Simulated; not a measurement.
# Li6Sn2, a composed functional: a self-consistent calculation at fixed positions

Program: an electronic-structure code (development build), plane waves with its own PAW datasets. The cell is disordered. It was generated, and needn't be a real material.

## Input

Lengths are in Å, energies in eV and positions fractional. Keys for the starting density, mixing and convergence are left out.

```yaml
crystal:
  lattice:
    - [5.201135, -1.142324, -0.308832]
    - [0.64868, 4.752935, 0.873409]
    - [-0.730686, -0.234955, 5.941984]
  atoms:
    - { symbol: Li, position: [0.446512, 0.75063, 0.858243] }
    - { symbol: Li, position: [0.750406, 0.77687, 0.257759] }
    - { symbol: Li, position: [0.570683, 0.100047, 0.511606] }
    - { symbol: Li, position: [0.996021, 0.471196, 0.823267] }
    - { symbol: Li, position: [0.145672, 0.005152, 0.070889] }
    - { symbol: Li, position: [0.595664, 0.243444, 0.001463] }
    - { symbol: Sn, position: [0.284431, 0.492852, 0.253773] }
    - { symbol: Sn, position: [0.076752, 0.080401, 0.555887] }
kpoints:
  mp_grid: { grid: [4, 4, 3], shift: [0.5, 0.0, 0.0] }
magnetization:
  spin_polarized: false
scf:
  occupations: { method: cold, width: 0.0333 }
  lower_state_search: "off"
hamiltonian:
  pseudopotentials: { kind: paw }
  xc: { exchange: rpw86, correlation: pbe }
basis:
  ecutwfc: 420
```

## Result

- Free energy: -13384.2546 eV per cell, -1673.0318 eV per atom (its zero depends on the PAW datasets)
- Energy extrapolated to zero smearing: -13384.2543 eV per cell
- Valence electrons: 46
- k-points at the start of the run: 24
- Spin: not polarised

Electrons near each atom are the smooth valence density's integral over a sphere (radii in Å: Li 1.40, Sn 1.40). The spheres may overlap, only waves up to 11 Å⁻¹ are summed, and the values aren't ionic charges.

| Atom | Electrons |
|---|---|
| Li 1 | 2.68 |
| Li 2 | 2.70 |
| Li 3 | 2.78 |
| Li 4 | 2.66 |
| Li 5 | 2.79 |
| Li 6 | 2.61 |
| Sn 7 | 12.36 |
| Sn 8 | 12.33 |

Long-wave Fourier components of the smooth valence density, as its integral over the cell times exp(-iG·r), in electrons:

| h k l | d, Å | Re | Im |
|---|---|---|---|
| 0 0 1 | 5.870 | -6.63 | -7.10 |
| 1 0 0 | 5.245 | 5.15 | -14.4 |
| 0 1 0 | 4.827 | 1.13 | -5.42 |
| 1 0 -1 | 4.262 | -0.93 | -2.24 |
| 0 1 1 | 3.948 | -6.54 | 14.8 |
| 1 -1 0 | 3.683 | 9.40 | 8.44 |
| 1 0 1 | 3.635 | -12.8 | 7.20 |
| 0 1 -1 | 3.542 | -10.1 | -4.97 |
| 1 -1 -1 | 3.437 | -14.7 | 2.43 |
| 1 1 0 | 3.434 | 4.61 | 1.25 |
| 1 1 -1 | 2.997 | -13.5 | 3.28 |
| 0 0 2 | 2.935 | -0.35 | -3.19 |
| 1 1 1 | 2.931 | 9.59 | 3.65 |
| 1 -1 1 | 2.877 | -1.29 | -5.30 |

This state isn't known to be the ground state.
